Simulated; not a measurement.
# F12Cd2Ti2, PBE: a self-consistent calculation at fixed positions

Program: an electronic-structure code (development build), plane waves with its own PAW datasets. The cell is a slab in vacuum. It was generated, and needn't be a real material.

## Input

Lengths are in Å, energies in eV and positions fractional. Keys for the starting density, mixing and convergence are left out.

```yaml
crystal:
  lattice:
    - [5.216978, 0.0, 0.0]
    - [2.618523, 4.999525, 0.0]
    - [0.0, 0.0, 24.89331846]
  atoms:
    - { symbol: F, position: [0.919472, 0.199592, 0.34145709] }
    - { symbol: F, position: [0.547513, 0.893428, 0.52027212] }
    - { symbol: F, position: [0.937498, 0.96349, 0.45771652] }
    - { symbol: F, position: [0.606345, 0.626112, 0.62548415] }
    - { symbol: F, position: [0.430922, 0.083902, 0.41407393] }
    - { symbol: F, position: [0.084953, 0.723529, 0.58417713] }
    - { symbol: F, position: [0.931522, 0.69184, 0.3792696] }
    - { symbol: F, position: [0.561991, 0.354575, 0.56048173] }
    - { symbol: F, position: [0.552146, 0.580473, 0.43874621] }
    - { symbol: F, position: [0.168546, 0.275216, 0.61981674] }
    - { symbol: F, position: [0.045125, 0.507367, 0.48890498] }
    - { symbol: F, position: [0.690124, 0.195702, 0.65854291] }
    - { symbol: Cd, position: [0.759255, 0.77688, 0.45027742] }
    - { symbol: Cd, position: [0.393501, 0.469444, 0.62408668] }
    - { symbol: Ti, position: [0.419937, 0.416752, 0.36240476] }
    - { symbol: Ti, position: [0.053317, 0.107027, 0.53798319] }
kpoints:
  mp_grid: { grid: [4, 4, 1], shift: [0.5, 0.5, 0.0] }
magnetization:
  spin_polarized: false
scf:
  occupations: { method: fermi_dirac, width: 0.0257 }
  lower_state_search: "off"
hamiltonian:
  pseudopotentials: { kind: paw }
  xc: pbe
efield:
  axis: 3
  dipole_correction: true
basis:
  ecutwfc: 420
```

## Result

- Free energy: -31194.9665 eV per cell, -1949.6854 eV per atom (its zero depends on the PAW datasets)
- Energy extrapolated to zero smearing: -31194.9315 eV per cell
- Valence electrons: 148
- k-points at the start of the run: 8
- Spin: not polarised

Electrons near each atom are the smooth valence density's integral over a sphere (radii in Å: F 0.96, Cd 1.40, Ti 1.40). The spheres may overlap, only waves up to 11 Å⁻¹ are summed, and the values aren't ionic charges.

| Atom | Electrons |
|---|---|
| F 1 | 6.57 |
| F 2 | 6.67 |
| F 3 | 6.85 |
| F 4 | 6.79 |
| F 5 | 6.67 |
| F 6 | 6.70 |
| F 7 | 6.70 |
| F 8 | 6.81 |
| F 9 | 6.70 |
| F 10 | 6.65 |
| F 11 | 6.74 |
| F 12 | 6.69 |
| Cd 13 | 20.61 |
| Cd 14 | 20.78 |
| Ti 15 | 10.14 |
| Ti 16 | 10.01 |

Long-wave Fourier components of the smooth valence density, as the integral over the cell of the density times exp(-iG·r), in electrons:

| h k l | d, Å | Re | Im |
|---|---|---|---|
| 0 0 1 | 24.893 | -121 | 5.09 |
| 0 0 2 | 12.447 | 55.6 | -6.00 |
| 0 0 3 | 8.298 | 7.16 | 0.66 |
| 0 0 4 | 6.223 | -35.9 | 9.49 |
| 0 1 0 | 5.000 | -18.2 | 1.71 |
| 0 0 5 | 4.979 | 26.7 | -19.7 |
| 0 1 1 | 4.902 | 19.2 | -17.7 |
| 0 1 -1 | 4.902 | 2.52 | 2.45 |
| 0 1 2 | 4.639 | -8.70 | 34.5 |
| 0 1 -2 | 4.639 | 21.9 | 3.86 |
| 1 1 0 | 4.629 | 2.66 | 20.3 |
| 1 0 0 | 4.622 | -10.3 | 10.4 |
| 1 1 1 | 4.551 | 1.03 | -1.90 |
| 1 1 -1 | 4.551 | 5.60 | -27.2 |

This state isn't known to be the ground state.
